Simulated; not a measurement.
# CuO2Ca2Br2, a composed functional: a self-consistent calculation at fixed positions

Program: an electronic-structure code (development build), plane waves with its own PAW datasets. The cell is strained, with displaced atoms. It was generated, and needn't be a real material.

## Input

Lengths are in Å, energies in eV and positions fractional. Keys for the starting density, mixing and convergence are left out.

```yaml
crystal:
  lattice:
    - [0.01415, 3.777975, 0.035988]
    - [3.962666, 0.01415, -0.028334]
    - [2.051526, 1.815896, -8.55106]
  atoms:
    - { symbol: Cu, position: [0.922853, 0.061372, 0.997206] }
    - { symbol: O, position: [0.500037, 0.982964, 0.00062] }
    - { symbol: O, position: [0.015762, 0.466874, 0.006973] }
    - { symbol: Ca, position: [0.367102, 0.438846, 0.158568] }
    - { symbol: Ca, position: [0.566309, 0.578341, 0.819205] }
    - { symbol: Br, position: [0.190777, 0.167337, 0.672141] }
    - { symbol: Br, position: [0.826773, 0.840428, 0.332959] }
kpoints:
  mp_grid: { grid: [5, 5, 2], shift: [0.5, 0.5, 0.0] }
magnetization:
  spin_polarized: false
scf:
  occupations: { method: fermi_dirac }
  lower_state_search: "off"
hamiltonian:
  pseudopotentials: { kind: paw }
  xc:
    exchange: { pbe: { weight: 1.0, kappa: 0.935, mu: 0.1299 } }
    correlation: lda
basis:
  ecutwfc: 420
```

## Result

- Free energy: -16937.0108 eV per cell, -2419.5730 eV per atom (its zero depends on the PAW datasets)
- Energy extrapolated to zero smearing: -16936.9784 eV per cell
- Valence electrons: 65
- k-points at the start of the run: 26
- Spin: not polarised

Electrons near each atom are the smooth valence density's integral over a sphere (radii in Å: Cu 1.40, O 0.95, Ca 1.40, Br 1.40). The spheres may overlap, only waves up to 11 Å⁻¹ are summed, and the values aren't ionic charges.

| Atom | Electrons |
|---|---|
| Cu 1 | 20.34 |
| O 2 | 5.86 |
| O 3 | 5.84 |
| Ca 4 | 8.73 |
| Ca 5 | 8.52 |
| Br 6 | 6.16 |
| Br 7 | 6.14 |

Long-wave Fourier components of the smooth valence density, as its integral over the cell times exp(-iG·r), in electrons:

| h k l | d, Å | Re | Im |
|---|---|---|---|
| 0 0 1 | 8.553 | 32.5 | 0.68 |
| 0 0 2 | 4.277 | 14.6 | -0.78 |
| 0 1 1 | 3.873 | 8.18 | -6.36 |
| 0 1 0 | 3.848 | 6.98 | -5.94 |
| 1 0 0 | 3.703 | 6.77 | 4.38 |
| 1 0 1 | 3.674 | 7.04 | 3.21 |
| 0 1 2 | 3.276 | 8.72 | -4.69 |
| 0 1 -1 | 3.232 | 6.31 | -6.39 |
| 1 0 -1 | 3.177 | 8.14 | 6.83 |
| 1 0 2 | 3.122 | 5.75 | 6.80 |
| 0 0 3 | 2.851 | 17.3 | -2.40 |
| 1 1 1 | 2.744 | 20.2 | 2.77 |
| 1 -1 0 | 2.724 | 15.1 | 14.9 |
| 1 1 0 | 2.616 | 7.74 | 1.40 |

This state isn't known to be the ground state.
